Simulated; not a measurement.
# AlPd2Ga2, PBE: a self-consistent calculation at fixed positions

Program: an electronic-structure code (development build), plane waves with its own PAW datasets. The cell is a known structure type with other elements put in, at an estimated volume. It was generated, and needn't be a real material.

## Input

Lengths are in Å, energies in eV and positions fractional. Keys for the starting density, mixing and convergence are left out.

```yaml
crystal:
  lattice:
    - [0.0, 3.966739, 0.0]
    - [3.966739, 0.0, 0.0]
    - [1.98337, 1.98337, -4.897987]
  atoms:
    - { symbol: Al, position: [0.0, 0.0, 0.0] }
    - { symbol: Pd, position: [0.75, 0.25, 0.5] }
    - { symbol: Pd, position: [0.25, 0.75, 0.5] }
    - { symbol: Ga, position: [0.3814, 0.3814, 0.2372] }
    - { symbol: Ga, position: [0.6186, 0.6186, 0.7628] }
kpoints:
  mp_grid: { grid: [5, 5, 4], shift: [0.0, 0.0, 0.0] }
magnetization:
  spin_polarized: false
scf:
  occupations: { method: fermi_dirac }
  lower_state_search: "off"
hamiltonian:
  pseudopotentials: { kind: paw }
  xc: pbe
basis:
  ecutwfc: 420
```

## Result

- Free energy: -22049.4253 eV per cell, -4409.8851 eV per atom (its zero depends on the PAW datasets)
- Energy extrapolated to zero smearing: -22049.3971 eV per cell
- Valence electrons: 65
- k-points at the start of the run: 33
- Spin: not polarised

Electrons near each atom are the smooth valence density's integral over a sphere (radii in Å: Al 1.40, Pd 1.40, Ga 1.40). The spheres may overlap, only waves up to 11 Å⁻¹ are summed, and the values aren't ionic charges.

| Atom | Electrons |
|---|---|
| Al 1 | 1.76 |
| Pd 2 | 17.67 |
| Pd 3 | 17.67 |
| Ga 4 | 12.69 |
| Ga 5 | 12.69 |

Long-wave Fourier components of the smooth valence density, as its integral over the cell times exp(-iG·r), in electrons:

| h k l | d, Å | Re | Im |
|---|---|---|---|
| 0 0 1 | 4.898 | -26.9 | 0.00 |
| 0 1 0 | 3.677 | -13.9 | 0.00 |
| 0 1 1 | 3.677 | -13.9 | 0.00 |
| 1 0 0 | 3.677 | -13.9 | 0.00 |
| 1 0 1 | 3.677 | -13.9 | 0.00 |
| 1 1 1 | 2.805 | -4.26 | 0.00 |
| 1 -1 0 | 2.805 | -4.26 | 0.00 |
| 0 1 2 | 2.521 | 10.2 | 0.00 |
| 0 1 -1 | 2.521 | 10.2 | 0.00 |
| 1 0 2 | 2.521 | 10.2 | 0.00 |
| 1 0 -1 | 2.521 | 10.2 | 0.00 |
| 0 0 2 | 2.449 | 3.50 | 0.00 |
| 1 1 0 | 2.434 | 20.4 | 0.00 |
| 1 1 2 | 2.434 | 20.4 | 0.00 |

This state isn't known to be the ground state.
